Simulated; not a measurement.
# YbS2Rb, PBE: a self-consistent calculation at fixed positions

Program: an electronic-structure code (development build), plane waves with its own PAW datasets. The cell is a known structure type with other elements put in, then strained and with its atoms displaced. It was generated, and needn't be a real material.

## Input

Lengths are in Å, energies in eV and positions fractional. Keys for the starting density, mixing and convergence are left out.

```yaml
crystal:
  lattice:
    - [1.93133, 3.491445, 0.001539]
    - [-1.955027, 3.505127, -0.082366]
    - [0.166162, -2.420212, 7.572769]
  atoms:
    - { symbol: Yb, position: [0.443829, 0.485677, 0.45123] }
    - { symbol: S, position: [0.166296, 0.271345, 0.69225] }
    - { symbol: S, position: [0.742242, 0.778277, 0.337165] }
    - { symbol: Rb, position: [0.997347, 0.079976, 0.042515] }
kpoints:
  mp_grid: { grid: [5, 5, 3], shift: [0.0, 0.0, 0.5] }
magnetization:
  spin_polarized: false
scf:
  occupations: { method: fermi_dirac }
  lower_state_search: "off"
hamiltonian:
  pseudopotentials: { kind: paw }
  xc: pbe
basis:
  ecutwfc: 420
```

## Result

- Free energy: -18871.2123 eV per cell, -4717.8031 eV per atom (its zero depends on the PAW datasets)
- Energy extrapolated to zero smearing: -18871.1112 eV per cell
- Valence electrons: 45
- k-points at the start of the run: 38
- Spin: not polarised

Electrons near each atom are the smooth valence density's integral over a sphere (radii in Å: Yb 1.40, S 1.32, Rb 1.40). The spheres may overlap, only waves up to 11 Å⁻¹ are summed, and the values aren't ionic charges.

| Atom | Electrons |
|---|---|
| Yb 1 | 22.25 |
| S 2 | 5.19 |
| S 3 | 5.68 |
| Rb 4 | 7.50 |

Long-wave Fourier components of the smooth valence density, as the integral over the cell of the density times exp(-iG·r), in electrons:

| h k l | d, Å | Re | Im |
|---|---|---|---|
| 0 0 1 | 7.539 | -18.5 | -8.19 |
| 0 0 2 | 3.770 | 15.1 | 8.81 |
| 1 1 -1 | 3.469 | -11.4 | -3.29 |
| 1 0 0 | 3.362 | -10.1 | -5.43 |
| 0 1 0 | 3.343 | -13.0 | -3.79 |
| 1 1 0 | 3.320 | 13.8 | 4.43 |
| 0 1 -1 | 3.304 | 15.7 | -4.45 |
| 1 0 -1 | 3.221 | 15.9 | -0.13 |
| 1 1 -2 | 3.006 | 24.5 | -1.19 |
| 1 0 1 | 2.939 | 20.7 | 9.64 |
| 0 1 1 | 2.856 | 21.7 | 2.34 |
| 0 1 -2 | 2.786 | -6.22 | 7.99 |
| 1 1 1 | 2.737 | -5.74 | -12.9 |
| 1 0 -2 | 2.678 | -9.35 | 6.93 |

This state isn't known to be the ground state.
